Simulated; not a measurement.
# Si6P8, r2SCAN: a self-consistent calculation at fixed positions

Program: an electronic-structure code (development build), plane waves with its own PAW datasets. The cell is a known structure type with other elements put in, at an estimated volume. It was generated, and needn't be a real material.

## Input

Lengths are in Å, energies in eV and positions fractional. Keys for the starting density, mixing and convergence are left out.

```yaml
crystal:
  lattice:
    - [0.0, 4.558458, 4.558458]
    - [4.558458, 0.0, 4.558458]
    - [4.558458, 4.558458, 0.0]
  atoms:
    - { symbol: Si, position: [0.625, 0.625, 0.625] }
    - { symbol: Si, position: [0.125, 0.625, 0.625] }
    - { symbol: Si, position: [0.625, 0.625, 0.125] }
    - { symbol: Si, position: [0.625, 0.125, 0.625] }
    - { symbol: Si, position: [0.0, 0.0, 0.0] }
    - { symbol: Si, position: [0.25, 0.25, 0.25] }
    - { symbol: P, position: [0.3832, 0.3832, 0.3832] }
    - { symbol: P, position: [0.3996, 0.8668, 0.8668] }
    - { symbol: P, position: [0.3832, 0.3832, 0.8504] }
    - { symbol: P, position: [0.8668, 0.3996, 0.8668] }
    - { symbol: P, position: [0.8504, 0.3832, 0.3832] }
    - { symbol: P, position: [0.8668, 0.8668, 0.8668] }
    - { symbol: P, position: [0.3832, 0.8504, 0.3832] }
    - { symbol: P, position: [0.8668, 0.8668, 0.3996] }
kpoints:
  mp_grid: { grid: [4, 4, 4], shift: [0.0, 0.0, 0.0] }
magnetization:
  spin_polarized: false
scf:
  occupations: { method: methfessel_paxton, width: 0.0983 }
  lower_state_search: "off"
hamiltonian:
  pseudopotentials: { kind: paw }
  xc: r2scan
basis:
  ecutwfc: 500
```

## Result

- Free energy: -9902.4810 eV per cell, -707.3201 eV per atom (its zero depends on the PAW datasets)
- Energy extrapolated to zero smearing: -9902.4807 eV per cell
- Valence electrons: 64
- k-points at the start of the run: 8
- Spin: not polarised

Electrons near each atom are the smooth valence density's integral over a sphere (radii in Å: Si 1.40, P 1.39). The spheres may overlap, only waves up to 11 Å⁻¹ are summed, and the values aren't ionic charges.

| Atom | Electrons |
|---|---|
| Si 1 | 4.62 |
| Si 2 | 4.62 |
| Si 3 | 4.62 |
| Si 4 | 4.62 |
| Si 5 | 4.39 |
| Si 6 | 4.39 |
| P 7 | 5.34 |
| P 8 | 5.34 |
| P 9 | 5.34 |
| P 10 | 5.34 |
| P 11 | 5.34 |
| P 12 | 5.34 |
| P 13 | 5.34 |
| P 14 | 5.34 |

Long-wave Fourier components of the smooth valence density, as its integral over the cell times exp(-iG·r), in electrons:

| h k l | d, Å | Re | Im |
|---|---|---|---|
| 0 0 1 | 5.264 | -2.75 | 2.75 |
| 0 1 0 | 5.264 | -2.75 | 2.75 |
| 1 0 0 | 5.264 | -2.75 | 2.75 |
| 1 1 1 | 5.264 | -2.75 | -2.75 |
| 0 1 -1 | 3.223 | 2.66 | 0.00 |
| 1 0 -1 | 3.223 | 2.66 | 0.00 |
| 1 1 2 | 3.223 | 2.66 | 0.00 |
| 1 2 1 | 3.223 | 2.66 | 0.00 |
| 1 -1 0 | 3.223 | 2.66 | 0.00 |
| 2 1 1 | 3.223 | 2.66 | 0.00 |
| 1 1 -1 | 2.749 | 1.87 | -1.87 |
| 1 2 0 | 2.749 | 1.87 | 1.87 |
| 1 2 2 | 2.749 | 1.87 | -1.87 |
| 2 1 0 | 2.749 | 1.87 | 1.87 |

This state isn't known to be the ground state.
